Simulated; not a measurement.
# NbCs2Au6, LDA: a self-consistent calculation at fixed positions

Program: an electronic-structure code (development build), plane waves with its own PAW datasets. The cell is a known structure type with other elements put in, at an estimated volume. It was generated, and needn't be a real material.

## Input

Lengths are in Å, energies in eV and positions fractional. Keys for the starting density, mixing and convergence are left out.

```yaml
crystal:
  lattice:
    - [0.0, 4.87368618, 4.87368618]
    - [4.87368618, 0.0, 4.87368618]
    - [4.87368618, 4.87368618, 0.0]
  atoms:
    - { symbol: Nb, position: [0.0, 0.0, 0.0] }
    - { symbol: Cs, position: [0.25, 0.25, 0.25] }
    - { symbol: Cs, position: [0.75, 0.75, 0.75] }
    - { symbol: Au, position: [0.76, 0.24, 0.24] }
    - { symbol: Au, position: [0.24, 0.76, 0.24] }
    - { symbol: Au, position: [0.24, 0.76, 0.76] }
    - { symbol: Au, position: [0.76, 0.24, 0.76] }
    - { symbol: Au, position: [0.24, 0.24, 0.76] }
    - { symbol: Au, position: [0.76, 0.76, 0.24] }
kpoints:
  mp_grid: { grid: [3, 3, 3], shift: [0.0, 0.0, 0.0] }
magnetization:
  spin_polarized: false
scf:
  occupations: { method: fermi_dirac }
  lower_state_search: "off"
hamiltonian:
  pseudopotentials: { kind: paw }
  xc: lda
basis:
  ecutwfc: 420
```

## Result

- Free energy: -92636.8531 eV per cell, -10292.9837 eV per atom (its zero depends on the PAW datasets)
- Energy extrapolated to zero smearing: -92636.8117 eV per cell
- Valence electrons: 145
- k-points at the start of the run: 4
- Spin: not polarised

Electrons near each atom are the smooth valence density's integral over a sphere (radii in Å: Nb 1.40, Cs 1.40, Au 1.40). The spheres may overlap, only waves up to 11 Å⁻¹ are summed, and the values aren't ionic charges.

| Atom | Electrons |
|---|---|
| Nb 1 | 12.46 |
| Cs 2 | 6.72 |
| Cs 3 | 6.72 |
| Au 4 | 17.93 |
| Au 5 | 17.93 |
| Au 6 | 17.93 |
| Au 7 | 17.93 |
| Au 8 | 17.93 |
| Au 9 | 17.93 |

Long-wave Fourier components of the smooth valence density, as its integral over the cell times exp(-iG·r), in electrons:

| h k l | d, Å | Re | Im |
|---|---|---|---|
| 0 0 1 | 5.628 | 16.8 | 0.00 |
| 0 1 0 | 5.628 | 16.8 | 0.00 |
| 1 0 0 | 5.628 | 16.8 | 0.00 |
| 1 1 1 | 5.628 | 16.8 | 0.00 |
| 0 1 1 | 4.874 | 29.8 | 0.00 |
| 1 0 1 | 4.874 | 29.8 | 0.00 |
| 1 1 0 | 4.874 | 29.8 | 0.00 |
| 0 1 -1 | 3.446 | -10.4 | 0.00 |
| 1 0 -1 | 3.446 | -10.4 | 0.00 |
| 1 1 2 | 3.446 | -10.4 | 0.00 |
| 1 2 1 | 3.446 | -10.4 | 0.00 |
| 1 -1 0 | 3.446 | -10.4 | 0.00 |
| 2 1 1 | 3.446 | -10.4 | 0.00 |
| 0 1 2 | 2.939 | 5.09 | 0.00 |

This state isn't known to be the ground state.
